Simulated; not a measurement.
# Ba2Si4, PBE: a self-consistent calculation at fixed positions

Program: an electronic-structure code (development build), plane waves with its own PAW datasets. The cell is a known structure type with other elements put in, at an estimated volume. It was generated, and needn't be a real material.

## Input

Lengths are in Å, energies in eV and positions fractional. Keys for the starting density, mixing and convergence are left out.

```yaml
crystal:
  lattice:
    - [0.0, 4.623282, 0.0]
    - [4.623282, 0.0, 0.0]
    - [2.311641, 2.311641, -7.161468]
  atoms:
    - { symbol: Ba, position: [0.0, 0.0, 0.0] }
    - { symbol: Ba, position: [0.75, 0.25, 0.5] }
    - { symbol: Si, position: [0.415, 0.415, 0.17] }
    - { symbol: Si, position: [0.165, 0.665, 0.67] }
    - { symbol: Si, position: [0.335, 0.835, 0.33] }
    - { symbol: Si, position: [0.585, 0.585, 0.83] }
kpoints:
  mp_grid: { grid: [4, 4, 3], shift: [0.5, 0.5, 0.5] }
magnetization:
  spin_polarized: false
scf:
  occupations: { method: fermi_dirac, width: 0.0119 }
  lower_state_search: "off"
hamiltonian:
  pseudopotentials: { kind: paw }
  xc: pbe
basis:
  ecutwfc: 420
```

## Result

- Free energy: -14444.3146 eV per cell, -2407.3858 eV per atom (its zero depends on the PAW datasets)
- Energy extrapolated to zero smearing: -14444.3136 eV per cell
- Valence electrons: 36
- k-points at the start of the run: 16
- Spin: not polarised

Electrons near each atom are the smooth valence density's integral over a sphere (radii in Å: Ba 1.40, Si 1.40). The spheres may overlap, only waves up to 11 Å⁻¹ are summed, and the values aren't ionic charges.

| Atom | Electrons |
|---|---|
| Ba 1 | 7.43 |
| Ba 2 | 7.43 |
| Si 3 | 3.23 |
| Si 4 | 3.23 |
| Si 5 | 3.23 |
| Si 6 | 3.23 |

Long-wave Fourier components of the smooth valence density, as the integral over the cell of the density times exp(-iG·r), in electrons:

| h k l | d, Å | Re | Im |
|---|---|---|---|
| 0 1 0 | 4.400 | 1.97 | -1.97 |
| 0 1 1 | 4.400 | 1.98 | 1.98 |
| 1 0 0 | 4.400 | 1.97 | 1.97 |
| 1 0 1 | 4.400 | 1.98 | -1.98 |
| 0 0 2 | 3.581 | 5.51 | 0.00 |
| 0 1 2 | 3.321 | 4.07 | -4.07 |
| 0 1 -1 | 3.321 | 4.07 | 4.07 |
| 1 0 2 | 3.321 | 4.07 | 4.07 |
| 1 0 -1 | 3.321 | 4.07 | -4.07 |
| 1 1 0 | 2.974 | 8.68 | 0.00 |
| 1 1 2 | 2.974 | 8.69 | 0.00 |
| 1 -1 1 | 2.974 | 8.68 | 0.00 |
| 1 -1 -1 | 2.974 | 8.68 | 0.00 |
| 0 1 3 | 2.435 | 2.92 | 2.92 |

This state isn't known to be the ground state.
